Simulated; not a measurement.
# Sn8Pd2, LDA +U: a self-consistent calculation at fixed positions

Program: an electronic-structure code (development build), plane waves with its own PAW datasets. The cell is a slab in vacuum. It was generated, and needn't be a real material.

## Input

Lengths are in Å, energies in eV and positions fractional. Keys for the starting density, mixing and convergence are left out.

```yaml
crystal:
  lattice:
    - [8.384918, 0.0, 0.0]
    - [2.353514, -8.594413, 0.0]
    - [0.0, 0.0, 19.63274326]
  atoms:
    - { symbol: Sn, position: [0.786228, 0.249293, 0.43295019] }
    - { symbol: Sn, position: [0.307294, 0.117621, 0.48151743] }
    - { symbol: Sn, position: [0.020885, 0.998881, 0.53126803] }
    - { symbol: Sn, position: [0.673604, 0.995331, 0.53473454] }
    - { symbol: Pd, position: [0.675227, 0.686918, 0.54603292] }
    - { symbol: Pd, position: [0.171399, 0.690305, 0.54497916] }
    - { symbol: Sn, position: [0.459023, 0.517972, 0.51587272] }
    - { symbol: Sn, position: [0.938456, 0.642226, 0.46452077] }
    - { symbol: Sn, position: [0.832636, 0.393463, 0.56704981] }
    - { symbol: Sn, position: [0.16516, 0.397062, 0.56648305] }
kpoints:
  mp_grid: { grid: [3, 2, 1], shift: [0.5, 0.5, 0.0] }
magnetization:
  spin_polarized: true
  magnetic_field: 230.22
scf:
  occupations: { method: fermi_dirac }
hamiltonian:
  pseudopotentials: { kind: paw }
  xc: lda
  hubbard:
    projectors: all-electron-ortho-atomic
    sites: [{ species: Pd, l: d, u_eff: 1.53 }]
efield:
  axis: 3
  dipole_correction: true
  amplitude: 0.257
basis:
  ecutwfc: 420
```

## Result

- Free energy: -60718.5326 eV per cell, -6071.8533 eV per atom (its zero depends on the PAW datasets)
- Energy extrapolated to zero smearing: -60718.4099 eV per cell
- Valence electrons: 148
- k-points at the start of the run: 3
- Spin: collinear
- Total spin moment of the cell: about 0.1 μB

Electrons near each atom are the smooth valence density's integral over a sphere (radii in Å: Sn 1.40, Pd 1.40). The spheres may overlap, only waves up to 11 Å⁻¹ are summed, and the values aren't ionic charges. The spin moments are the program's own, from other spheres that don't overlap.

| Atom | Electrons | Spin moment, μB |
|---|---|---|
| Sn 1 | 12.07 | 0.01 |
| Sn 2 | 12.08 | 0.01 |
| Sn 3 | 12.17 | 0.01 |
| Sn 4 | 12.12 | 0.01 |
| Pd 5 | 17.30 | 0.01 |
| Pd 6 | 17.35 | 0.01 |
| Sn 7 | 12.16 | 0.00 |
| Sn 8 | 12.17 | 0.01 |
| Sn 9 | 12.24 | 0.00 |
| Sn 10 | 12.24 | 0.01 |

Long-wave Fourier components of the smooth valence density, as its integral over the cell times exp(-iG·r), in electrons:

| h k l | d, Å | Re | Im |
|---|---|---|---|
| 0 0 1 | 19.633 | -140 | 17.9 |
| 0 0 2 | 9.816 | 117 | -32.7 |
| 0 1 0 | 8.594 | -18.7 | 6.24 |
| 1 0 0 | 8.087 | 17.8 | 12.1 |
| 0 1 1 | 7.873 | 9.88 | -14.4 |
| 0 1 -1 | 7.873 | 23.4 | -0.10 |
| 1 0 1 | 7.478 | -13.2 | -8.55 |
| 1 0 -1 | 7.478 | -18.6 | -12.4 |
| 1 1 0 | 6.863 | -0.91 | 1.20 |
| 0 0 3 | 6.544 | -85.1 | 42.2 |
| 1 1 1 | 6.479 | 1.45 | -4.62 |
| 1 1 -1 | 6.479 | 0.41 | 1.13 |
| 0 1 2 | 6.466 | 1.73 | 22.1 |
| 0 1 -2 | 6.466 | -23.5 | -2.69 |

This state isn't known to be the ground state.
